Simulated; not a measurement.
# O7Be4Te, r2SCAN: a self-consistent calculation at fixed positions

Program: an electronic-structure code (development build), plane waves with its own PAW datasets. The cell is disordered. It was generated, and needn't be a real material.

## Input

Lengths are in Å, energies in eV and positions fractional. Keys for the starting density, mixing and convergence are left out.

```yaml
crystal:
  lattice:
    - [4.612959, 0.425211, -0.073214]
    - [0.137083, 5.562064, 0.485375]
    - [0.200513, 0.592404, 4.419291]
  atoms:
    - { symbol: O, position: [0.588353, 0.104128, 0.899894] }
    - { symbol: O, position: [0.456331, 0.466679, 0.764269] }
    - { symbol: O, position: [0.730954, 0.666843, 0.823577] }
    - { symbol: O, position: [0.938996, 0.905753, 0.914913] }
    - { symbol: O, position: [0.111539, 0.98184, 0.397982] }
    - { symbol: O, position: [0.736905, 0.049486, 0.531479] }
    - { symbol: O, position: [0.052248, 0.568118, 0.078401] }
    - { symbol: Be, position: [0.337868, 0.257531, 0.468671] }
    - { symbol: Be, position: [0.159353, 0.223751, 0.957325] }
    - { symbol: Be, position: [0.074137, 0.610366, 0.531202] }
    - { symbol: Be, position: [0.721613, 0.339714, 0.148446] }
    - { symbol: Te, position: [0.562575, 0.752705, 0.302538] }
kpoints:
  mp_grid: { grid: [4, 4, 4], shift: [0.0, 0.0, 0.0] }
magnetization:
  spin_polarized: false
scf:
  occupations: { method: fermi_dirac, width: 0.0391 }
  lower_state_search: "off"
hamiltonian:
  pseudopotentials: { kind: paw }
  xc: r2scan
basis:
  ecutwfc: 500
```

## Result

- Free energy: -11323.0355 eV per cell, -943.5863 eV per atom (its zero depends on the PAW datasets)
- Energy extrapolated to zero smearing: -11323.0250 eV per cell
- Valence electrons: 66
- k-points at the start of the run: 36
- Spin: not polarised

Electrons near each atom are the smooth valence density's integral over a sphere (radii in Å: O 0.95, Be 1.31, Te 1.40). The spheres may overlap, only waves up to 11 Å⁻¹ are summed, and the values aren't ionic charges.

| Atom | Electrons |
|---|---|
| O 1 | 5.53 |
| O 2 | 5.57 |
| O 3 | 5.56 |
| O 4 | 5.43 |
| O 5 | 5.52 |
| O 6 | 5.50 |
| O 7 | 5.52 |
| Be 8 | 1.80 |
| Be 9 | 1.74 |
| Be 10 | 1.79 |
| Be 11 | 1.86 |
| Te 12 | 13.96 |

Long-wave Fourier components of the smooth valence density, as the integral over the cell of the density times exp(-iG·r), in electrons:

| h k l | d, Å | Re | Im |
|---|---|---|---|
| 0 1 0 | 5.417 | 5.13 | 14.8 |
| 1 0 0 | 4.602 | -7.26 | 12.0 |
| 0 0 1 | 4.354 | 2.43 | -0.89 |
| 0 1 1 | 3.821 | 2.19 | -2.23 |
| 1 1 0 | 3.711 | -1.95 | 3.77 |
| 1 -1 0 | 3.334 | 9.40 | 6.27 |
| 1 0 1 | 3.189 | -0.09 | 0.84 |
| 1 0 -1 | 3.137 | 8.39 | 1.61 |
| 0 1 -1 | 3.084 | -14.3 | 2.84 |
| 1 1 1 | 3.081 | -18.5 | 11.4 |
| 1 -1 -1 | 2.817 | -9.57 | -10.2 |
| 0 2 0 | 2.708 | 5.33 | -6.24 |
| 1 1 -1 | 2.623 | 6.31 | 3.79 |
| 0 2 1 | 2.562 | 2.01 | 5.51 |

This state isn't known to be the ground state.
